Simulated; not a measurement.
# Rh3LuB, HSE06: a self-consistent calculation at fixed positions

Program: an electronic-structure code (development build), plane waves with its own PAW datasets. The cell is strained, with displaced atoms. It was generated, and needn't be a real material.

## Input

Lengths are in Å, energies in eV and positions fractional. Keys for the starting density, mixing and convergence are left out.

```yaml
crystal:
  lattice:
    - [4.225549, -0.00353, 0.084747]
    - [-0.00353, 4.136889, -0.004819]
    - [0.084747, -0.004819, 4.104577]
  atoms:
    - { symbol: Rh, position: [0.020971, 0.443801, 0.469134], spin: 1.0 }
    - { symbol: Rh, position: [0.500438, 0.971561, 0.467216], spin: 1.0 }
    - { symbol: Rh, position: [0.412837, 0.492107, 0.046383], spin: 1.0 }
    - { symbol: Lu, position: [0.978626, 0.983825, 0.991728] }
    - { symbol: B, position: [0.502443, 0.533272, 0.527872] }
kpoints:
  mp_grid: { grid: [3, 3, 3], shift: [0, 0, 0] }
magnetization:
  spin_polarized: true
scf:
  occupations: { method: fermi_dirac, width: 0.0941 }
hamiltonian:
  pseudopotentials: { kind: paw }
  xc: hse06
basis:
  ecutwfc: 420
```

## Result

The hybrid ran on the mesh above. Its free energy and density were then corrected to a 4×4×5 mesh, by adding the change that a PBE run showed between the two meshes.

- Free energy: -34105.5265 eV per cell, -6821.1053 eV per atom (its zero depends on the PAW datasets)
- Valence electrons: 79
- k-points at the start of the run: 14
- Spin: collinear
- Total spin moment of the cell: about 0.5 μB

Electrons near each atom are the smooth valence density's integral over a sphere (radii in Å: Rh 1.40, Lu 1.40, B 1.15). The spheres may overlap, only waves up to 11 Å⁻¹ are summed, and the values aren't ionic charges. The spin moments are the program's own, from other spheres that don't overlap.

| Atom | Electrons | Spin moment, μB |
|---|---|---|
| Rh 1 | 16.66 | 0.19 |
| Rh 2 | 16.70 | 0.17 |
| Rh 3 | 16.76 | 0.18 |
| Lu 4 | 22.98 | -0.02 |
| B 5 | 3.59 | -0.02 |

Long-wave Fourier components of the smooth valence density, as its integral over the cell times exp(-iG·r), in electrons:

| h k l | d, Å | Re | Im |
|---|---|---|---|
| 1 0 0 | 4.223 | 6.50 | -5.96 |
| 0 1 0 | 4.137 | 5.43 | -0.40 |
| 0 0 1 | 4.102 | 4.83 | -7.67 |
| 1 0 1 | 3.004 | 7.58 | 1.69 |
| 1 -1 0 | 2.958 | 7.79 | 12.8 |
| 1 1 0 | 2.953 | 5.80 | 5.39 |
| 0 1 -1 | 2.916 | 8.12 | -0.82 |
| 0 1 1 | 2.909 | 6.91 | 6.05 |
| 1 0 -1 | 2.884 | 11.3 | -4.99 |
| 1 -1 1 | 2.434 | 39.5 | 0.64 |
| 1 1 1 | 2.428 | 37.7 | 13.9 |
| 1 1 -1 | 2.367 | 35.6 | 9.28 |
| 1 -1 -1 | 2.365 | 34.0 | -3.12 |
| 2 0 0 | 2.111 | 30.9 | 7.92 |

This state isn't known to be the ground state.
